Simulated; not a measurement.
# Tl8Ca4Cl2, a composed functional: a self-consistent calculation at fixed positions

Program: an electronic-structure code (development build), plane waves with its own PAW datasets. The cell is a slab in vacuum. It was generated, and needn't be a real material.

## Input

Lengths are in Å, energies in eV and positions fractional. Keys for the starting density, mixing and convergence are left out.

```yaml
crystal:
  lattice:
    - [4.503085, 0.0, 0.0]
    - [-0.157828, -21.523343, 0.0]
    - [0.0, 0.0, 19.81806188]
  atoms:
    - { symbol: Tl, position: [0.243985, 0.752028, 0.5689278] }
    - { symbol: Tl, position: [0.221752, 0.252914, 0.43555625] }
    - { symbol: Ca, position: [0.235131, 0.601823, 0.43900557] }
    - { symbol: Ca, position: [0.262433, 0.113132, 0.56658532] }
    - { symbol: Ca, position: [0.262935, 0.887721, 0.42890168] }
    - { symbol: Ca, position: [0.246386, 0.392365, 0.57109832] }
    - { symbol: Cl, position: [0.750761, 0.500769, 0.49566132] }
    - { symbol: Cl, position: [0.76077, 0.00305, 0.49561818] }
    - { symbol: Tl, position: [0.280875, 0.635148, 0.55757821] }
    - { symbol: Tl, position: [0.233588, 0.132773, 0.4387621] }
    - { symbol: Tl, position: [0.25129, 0.867881, 0.57062262] }
    - { symbol: Tl, position: [0.240334, 0.365392, 0.43564135] }
    - { symbol: Tl, position: [0.267011, 0.753343, 0.43698692] }
    - { symbol: Tl, position: [0.254596, 0.249926, 0.56655695] }
kpoints:
  mp_grid: { grid: [4, 1, 1], shift: [0.0, 0.5, 0.0] }
magnetization:
  spin_polarized: false
scf:
  occupations: { method: fermi_dirac, width: 0.0119 }
  lower_state_search: "off"
hamiltonian:
  pseudopotentials: { kind: paw }
  xc: { exchange: { rpbe: 0.64, rpw86: 0.36 }, correlation: pbe }
efield:
  axis: 3
  dipole_correction: true
basis:
  ecutwfc: 420
```

## Result

- Free energy: -101340.0470 eV per cell, -7238.5748 eV per atom (its zero depends on the PAW datasets)
- Energy extrapolated to zero smearing: -101340.0380 eV per cell
- Valence electrons: 158
- k-points at the start of the run: 3
- Spin: not polarised

Electrons near each atom are the smooth valence density's integral over a sphere (radii in Å: Tl 1.40, Ca 1.40, Cl 1.28). The spheres may overlap, only waves up to 11 Å⁻¹ are summed, and the values aren't ionic charges.

| Atom | Electrons |
|---|---|
| Tl 1 | 11.59 |
| Tl 2 | 11.62 |
| Ca 3 | 8.51 |
| Ca 4 | 8.48 |
| Ca 5 | 8.39 |
| Ca 6 | 8.39 |
| Cl 7 | 6.14 |
| Cl 8 | 6.12 |
| Tl 9 | 11.47 |
| Tl 10 | 11.40 |
| Tl 11 | 11.40 |
| Tl 12 | 11.46 |
| Tl 13 | 11.39 |
| Tl 14 | 11.41 |

Long-wave Fourier components of the smooth valence density, as its integral over the cell times exp(-iG·r), in electrons:

| h k l | d, Å | Re | Im |
|---|---|---|---|
| 0 1 0 | 21.523 | -0.12 | -0.42 |
| 0 0 1 | 19.818 | -143 | 0.72 |
| 0 1 1 | 14.579 | -4.62 | 0.74 |
| 0 1 -1 | 14.579 | 5.44 | 0.10 |
| 0 2 0 | 10.762 | -34.0 | 1.14 |
| 0 0 2 | 9.909 | 105 | -0.78 |
| 0 2 1 | 9.457 | 29.3 | -1.30 |
| 0 2 -1 | 9.457 | 29.4 | 0.94 |
| 0 1 2 | 9.001 | 7.70 | -0.91 |
| 0 1 -2 | 9.001 | -9.96 | 0.14 |
| 0 2 2 | 7.290 | -17.2 | -0.37 |
| 0 2 -2 | 7.290 | -17.1 | -4.08 |
| 0 3 0 | 7.174 | -2.17 | 0.24 |
| 0 3 1 | 6.746 | 3.31 | -0.62 |

This state isn't known to be the ground state.
